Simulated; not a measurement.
# SrNiTl3, r2SCAN: a self-consistent calculation at fixed positions

Program: an electronic-structure code (development build), plane waves with its own PAW datasets. The cell is disordered. It was generated, and needn't be a real material.

## Input

Lengths are in Å, energies in eV and positions fractional. Keys for the starting density, mixing and convergence are left out.

```yaml
crystal:
  lattice:
    - [5.683536, -0.138959, 0.599027]
    - [-0.818877, 4.31854, -0.380883]
    - [-0.726764, 0.180569, 4.681335]
  atoms:
    - { symbol: Sr, position: [0.659112, 0.658545, 0.548295] }
    - { symbol: Ni, position: [0.259696, 0.456725, 0.902672] }
    - { symbol: Tl, position: [0.648346, 0.154731, 0.089794] }
    - { symbol: Tl, position: [0.228724, 0.959877, 0.587864] }
    - { symbol: Tl, position: [0.992317, 0.807491, 0.075181] }
kpoints:
  mp_grid: { grid: [3, 4, 4], shift: [0.0, 0.5, 0.0] }
magnetization:
  spin_polarized: false
scf:
  occupations: { method: fermi_dirac, width: 0.0113 }
  lower_state_search: "off"
hamiltonian:
  pseudopotentials: { kind: paw }
  xc: r2scan
basis:
  ecutwfc: 500
```

## Result

- Free energy: -43774.3412 eV per cell, -8754.8682 eV per atom (its zero depends on the PAW datasets)
- Energy extrapolated to zero smearing: -43774.3409 eV per cell
- Valence electrons: 67
- k-points at the start of the run: 24
- Spin: not polarised

Electrons near each atom are the smooth valence density's integral over a sphere (radii in Å: Sr 1.40, Ni 1.38, Tl 1.40). The spheres may overlap, only waves up to 11 Å⁻¹ are summed, and the values aren't ionic charges.

| Atom | Electrons |
|---|---|
| Sr 1 | 8.20 |
| Ni 2 | 17.49 |
| Tl 3 | 11.44 |
| Tl 4 | 11.54 |
| Tl 5 | 11.63 |

Long-wave Fourier components of the smooth valence density, as its integral over the cell times exp(-iG·r), in electrons:

| h k l | d, Å | Re | Im |
|---|---|---|---|
| 1 0 0 | 5.571 | 0.54 | -11.6 |
| 0 0 1 | 4.733 | 15.1 | 6.67 |
| 0 1 0 | 4.304 | -1.01 | 4.61 |
| 1 -1 0 | 3.836 | 4.65 | -2.59 |
| 1 0 -1 | 3.710 | -10.9 | -1.51 |
| 1 0 1 | 3.512 | 19.2 | -5.58 |
| 0 1 -1 | 3.235 | -8.64 | 0.69 |
| 0 1 1 | 3.136 | -8.91 | -15.7 |
| 1 1 0 | 3.095 | 2.32 | 16.2 |
| 1 -1 -1 | 2.995 | 3.51 | 4.57 |
| 1 -1 1 | 2.965 | -10.2 | 16.4 |
| 2 0 0 | 2.786 | -16.4 | -9.37 |
| 1 1 -1 | 2.655 | -1.61 | 30.9 |
| 2 -1 0 | 2.614 | 10.1 | -11.4 |

This state isn't known to be the ground state.
